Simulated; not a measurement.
# NiSbDy, r2SCAN: a self-consistent calculation at fixed positions

Program: an electronic-structure code (development build), plane waves with its own PAW datasets. The cell is disordered. It was generated, and needn't be a real material.

## Input

Lengths are in Å, energies in eV and positions fractional. Keys for the starting density, mixing and convergence are left out.

```yaml
crystal:
  lattice:
    - [3.8793, 0.027556, 0.182296]
    - [-0.078707, 3.83572, 0.043809]
    - [-0.037881, 0.054917, 4.479948]
  atoms:
    - { symbol: Ni, position: [0.763549, 0.051676, 0.497417] }
    - { symbol: Sb, position: [0.727608, 0.562411, 0.152888] }
    - { symbol: Dy, position: [0.239229, 0.069376, 0.947737] }
kpoints:
  mp_grid: { grid: [5, 5, 4], shift: [0.5, 0.0, 0.0] }
magnetization:
  spin_polarized: false
scf:
  occupations: { method: cold, width: 0.2998 }
hamiltonian:
  pseudopotentials: { kind: paw }
  xc: r2scan
basis:
  ecutwfc: 500
```

## Result

- Free energy: -22957.9500 eV per cell, -7652.6500 eV per atom (its zero depends on the PAW datasets)
- Energy extrapolated to zero smearing: -22957.8952 eV per cell
- Valence electrons: 53
- k-points at the start of the run: 51
- Spin: not polarised

Electrons near each atom are the smooth valence density's integral over a sphere (radii in Å: Ni 1.38, Sb 1.40, Dy 1.40). The spheres may overlap, only waves up to 11 Å⁻¹ are summed, and the values aren't ionic charges.

| Atom | Electrons |
|---|---|
| Ni 1 | 17.66 |
| Sb 2 | 13.47 |
| Dy 3 | 18.04 |

Long-wave Fourier components of the smooth valence density, as its integral over the cell times exp(-iG·r), in electrons:

| h k l | d, Å | Re | Im |
|---|---|---|---|
| 0 0 1 | 4.476 | 5.85 | -4.73 |
| 1 0 0 | 3.880 | 0.79 | 11.0 |
| 0 1 0 | 3.835 | 17.7 | -6.92 |
| 1 0 1 | 2.990 | 10.3 | -19.2 |
| 0 1 1 | 2.948 | -2.41 | 11.3 |
| 0 1 -1 | 2.878 | -11.0 | -8.63 |
| 1 0 -1 | 2.877 | -12.1 | -21.2 |
| 1 -1 0 | 2.747 | 6.76 | -4.70 |
| 1 1 0 | 2.709 | -1.03 | -6.82 |
| 1 1 1 | 2.365 | -11.5 | -23.9 |
| 1 -1 1 | 2.352 | 7.83 | -24.8 |
| 1 -1 -1 | 2.331 | 11.3 | -22.2 |
| 1 1 -1 | 2.273 | -6.87 | -23.3 |
| 0 0 2 | 2.238 | 17.1 | 0.09 |

This state isn't known to be the ground state.
